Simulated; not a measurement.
# Ga2B2O6, a composed functional: a self-consistent calculation at fixed positions

Program: an electronic-structure code (development build), plane waves with its own PAW datasets. The cell is strained, with displaced atoms. It was generated, and needn't be a real material.

## Input

Lengths are in Å, energies in eV and positions fractional. Keys for the starting density, mixing and convergence are left out.

```yaml
crystal:
  lattice:
    - [2.385008, 3.936521, -0.050709]
    - [-2.279643, 3.875688, -0.019911]
    - [-0.066996, -2.646267, 4.957863]
  atoms:
    - { symbol: Ga, position: [0.99663, 0.004368, 0.003044] }
    - { symbol: Ga, position: [0.497941, 0.512551, 0.497747] }
    - { symbol: B, position: [0.266107, 0.248427, 0.75125] }
    - { symbol: B, position: [0.746846, 0.757991, 0.249437] }
    - { symbol: O, position: [0.555611, 0.253163, 0.749657] }
    - { symbol: O, position: [0.944559, 0.555321, 0.757893] }
    - { symbol: O, position: [0.241054, 0.947439, 0.740173] }
    - { symbol: O, position: [0.458668, 0.743054, 0.247951] }
    - { symbol: O, position: [0.05187, 0.448201, 0.255743] }
    - { symbol: O, position: [0.74385, 0.058094, 0.251082] }
kpoints:
  mp_grid: { grid: [5, 5, 4], shift: [0.5, 0.0, 0.0] }
magnetization:
  spin_polarized: false
scf:
  occupations: { method: fermi_dirac }
  lower_state_search: "off"
hamiltonian:
  pseudopotentials: { kind: paw }
  xc: { exchange: r2scan, correlation: pbe }
basis:
  ecutwfc: 500
```

## Result

- Free energy: -11312.1675 eV per cell, -1131.2167 eV per atom (its zero depends on the PAW datasets)
- Energy extrapolated to zero smearing: -11312.1675 eV per cell
- Valence electrons: 68
- k-points at the start of the run: 51
- Spin: not polarised

Electrons near each atom are the smooth valence density's integral over a sphere (radii in Å: Ga 1.40, B 1.15, O 0.95). The spheres may overlap, only waves up to 11 Å⁻¹ are summed, and the values aren't ionic charges.

| Atom | Electrons |
|---|---|
| Ga 1 | 12.42 |
| Ga 2 | 12.52 |
| B 3 | 5.05 |
| B 4 | 5.35 |
| O 5 | 5.99 |
| O 6 | 5.90 |
| O 7 | 5.95 |
| O 8 | 5.99 |
| O 9 | 5.93 |
| O 10 | 6.00 |

Long-wave Fourier components of the smooth valence density, as its integral over the cell times exp(-iG·r), in electrons:

| h k l | d, Å | Re | Im |
|---|---|---|---|
| 0 0 1 | 4.933 | -0.23 | -0.37 |
| 1 0 0 | 3.887 | -0.19 | 0.65 |
| 0 1 0 | 3.826 | -0.24 | 0.46 |
| 1 1 -1 | 3.792 | -0.02 | 0.49 |
| 1 0 -1 | 3.584 | 12.8 | 0.32 |
| 0 1 -1 | 3.487 | 12.7 | -1.00 |
| 1 1 0 | 3.429 | 13.1 | -0.53 |
| 1 1 -2 | 2.709 | 22.1 | 0.27 |
| 0 1 1 | 2.706 | 21.2 | -0.70 |
| 1 0 1 | 2.705 | 21.9 | 0.98 |
| 0 0 2 | 2.467 | -9.04 | 0.05 |
| 1 0 -2 | 2.413 | 0.73 | -0.55 |
| 0 1 -2 | 2.368 | 0.01 | 1.98 |
| 1 1 1 | 2.339 | -0.24 | 0.80 |

This state isn't known to be the ground state.
